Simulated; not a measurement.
# HgSnCu2S4, PBE with spin-orbit coupling: a self-consistent calculation at fixed positions

Program: an electronic-structure code (development build), plane waves with its own PAW datasets. The cell is strained, with displaced atoms. It was generated, and needn't be a real material.

## Input

Lengths are in Å, energies in eV and positions fractional. Keys for the starting density, mixing and convergence are left out.

```yaml
crystal:
  lattice:
    - [-0.009735, 5.379091, -0.121246]
    - [5.604912, -0.009735, -0.077935]
    - [2.873432, 2.802669, -5.387217]
  atoms:
    - { symbol: Hg, position: [0.945909, 0.980379, 0.033209] }
    - { symbol: Sn, position: [0.540581, 0.476319, 0.001537] }
    - { symbol: Cu, position: [0.247412, 0.80486, 0.476164], spin: 1, spin_axis: [0.42771, 0.41718, -0.80189] }
    - { symbol: Cu, position: [0.745508, 0.178833, 0.54029], spin: 1, spin_axis: [0.42771, 0.41718, -0.80189] }
    - { symbol: S, position: [0.702285, 0.604848, 0.245729] }
    - { symbol: S, position: [0.349158, 0.859623, 0.776425] }
    - { symbol: S, position: [0.097825, 0.08865, 0.293435] }
    - { symbol: S, position: [0.830003, 0.379359, 0.776415] }
kpoints:
  mp_grid: { grid: [4, 4, 4], shift: [0.5, 0.0, 0.0] }
magnetization:
  noncollinear: true
  spin_orbit: true
scf:
  occupations: { method: methfessel_paxton, width: 0.0143 }
hamiltonian:
  pseudopotentials: { kind: paw_fr }
  xc: pbe
basis:
  ecutwfc: 420
```

## Result

- Free energy: -36735.7688 eV per cell, -4591.9711 eV per atom (its zero depends on the PAW datasets)
- Energy extrapolated to zero smearing: -36735.7688 eV per cell
- Valence electrons: 96
- k-points at the start of the run: 64
- Spin: spinor wavefunctions, with every site's spin moment under 0.01 μB

Electrons near each atom are the smooth valence density's integral over a sphere (radii in Å: Hg 1.40, Sn 1.40, Cu 1.40, S 1.32). The spheres may overlap, only waves up to 11 Å⁻¹ are summed, and the values aren't ionic charges.

| Atom | Electrons |
|---|---|
| Hg 1 | 19.20 |
| Sn 2 | 12.82 |
| Cu 3 | 18.79 |
| Cu 4 | 18.84 |
| S 5 | 5.99 |
| S 6 | 5.49 |
| S 7 | 5.81 |
| S 8 | 6.01 |

Long-wave Fourier components of the smooth valence density, as its integral over the cell times exp(-iG·r), in electrons:

| h k l | d, Å | Re | Im |
|---|---|---|---|
| 0 0 1 | 5.282 | -5.56 | -1.85 |
| 0 1 1 | 5.009 | -2.19 | -2.65 |
| 0 1 0 | 4.893 | 18.4 | 1.84 |
| 1 0 1 | 4.880 | -0.49 | 3.40 |
| 1 0 0 | 4.706 | 6.40 | 9.99 |
| 1 -1 0 | 3.888 | -6.81 | -3.52 |
| 1 1 1 | 3.870 | -7.33 | 3.32 |
| 1 1 2 | 3.202 | 53.3 | 10.3 |
| 1 -1 1 | 3.150 | 42.9 | -16.0 |
| 1 -1 -1 | 3.112 | 47.4 | 13.0 |
| 1 1 0 | 3.047 | 47.8 | -3.51 |
| 0 1 2 | 3.020 | 4.98 | -4.17 |
| 1 0 2 | 3.008 | 16.0 | 0.02 |
| 0 1 -1 | 2.944 | -13.3 | 1.85 |

This state isn't known to be the ground state.
